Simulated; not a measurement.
# Si2Zr2Cl2, PBE: a self-consistent calculation at fixed positions

Program: an electronic-structure code (development build), plane waves with its own PAW datasets. The cell is a known structure type with other elements put in, then strained and with its atoms displaced. It was generated, and needn't be a real material.

## Input

Lengths are in Å, energies in eV and positions fractional. Keys for the starting density, mixing and convergence are left out.

```yaml
crystal:
  lattice:
    - [3.451372, -0.004903, -0.025318]
    - [-0.004903, 3.722338, 0.059571]
    - [-0.056106, 0.132012, 8.01148]
  atoms:
    - { symbol: Si, position: [0.989561, 0.991746, 0.004319] }
    - { symbol: Si, position: [0.515212, 0.500007, 0.994716] }
    - { symbol: Zr, position: [0.000349, 0.507411, 0.270479] }
    - { symbol: Zr, position: [0.477696, 0.008024, 0.728081] }
    - { symbol: Cl, position: [0.004933, 0.488283, 0.62396] }
    - { symbol: Cl, position: [0.481538, 0.991035, 0.376808] }
kpoints:
  mp_grid: { grid: [5, 5, 3], shift: [0.0, 0.0, 0.5] }
magnetization:
  spin_polarized: false
scf:
  occupations: { method: fermi_dirac }
  lower_state_search: "off"
hamiltonian:
  pseudopotentials: { kind: paw }
  xc: pbe
basis:
  ecutwfc: 420
```

## Result

- Free energy: -11802.8776 eV per cell, -1967.1463 eV per atom (its zero depends on the PAW datasets)
- Energy extrapolated to zero smearing: -11802.8206 eV per cell
- Valence electrons: 46
- k-points at the start of the run: 38
- Spin: not polarised

Electrons near each atom are the smooth valence density's integral over a sphere (radii in Å: Si 1.40, Zr 1.40, Cl 1.28). The spheres may overlap, only waves up to 11 Å⁻¹ are summed, and the values aren't ionic charges.

| Atom | Electrons |
|---|---|
| Si 1 | 3.59 |
| Si 2 | 3.58 |
| Zr 3 | 10.17 |
| Zr 4 | 10.18 |
| Cl 5 | 6.40 |
| Cl 6 | 6.39 |

Long-wave Fourier components of the smooth valence density, as its integral over the cell times exp(-iG·r), in electrons:

| h k l | d, Å | Re | Im |
|---|---|---|---|
| 0 0 1 | 8.008 | -4.95 | 0.03 |
| 0 0 2 | 4.004 | -11.0 | -0.12 |
| 1 0 0 | 3.451 | 0.10 | -1.35 |
| 0 1 1 | 3.417 | 0.98 | 7.98 |
| 0 1 -1 | 3.333 | -1.11 | -7.51 |
| 1 0 -1 | 3.186 | -0.60 | 8.15 |
| 1 0 1 | 3.153 | 0.69 | -6.58 |
| 0 1 2 | 2.771 | -0.49 | 3.42 |
| 0 1 -2 | 2.683 | 0.57 | -3.08 |
| 0 0 3 | 2.669 | 9.01 | 0.03 |
| 1 0 -2 | 2.633 | -0.15 | 3.99 |
| 1 0 2 | 2.596 | -0.03 | -2.30 |
| 1 -1 0 | 2.533 | -13.5 | -1.06 |
| 1 1 0 | 2.527 | -13.5 | -0.73 |

This state isn't known to be the ground state.
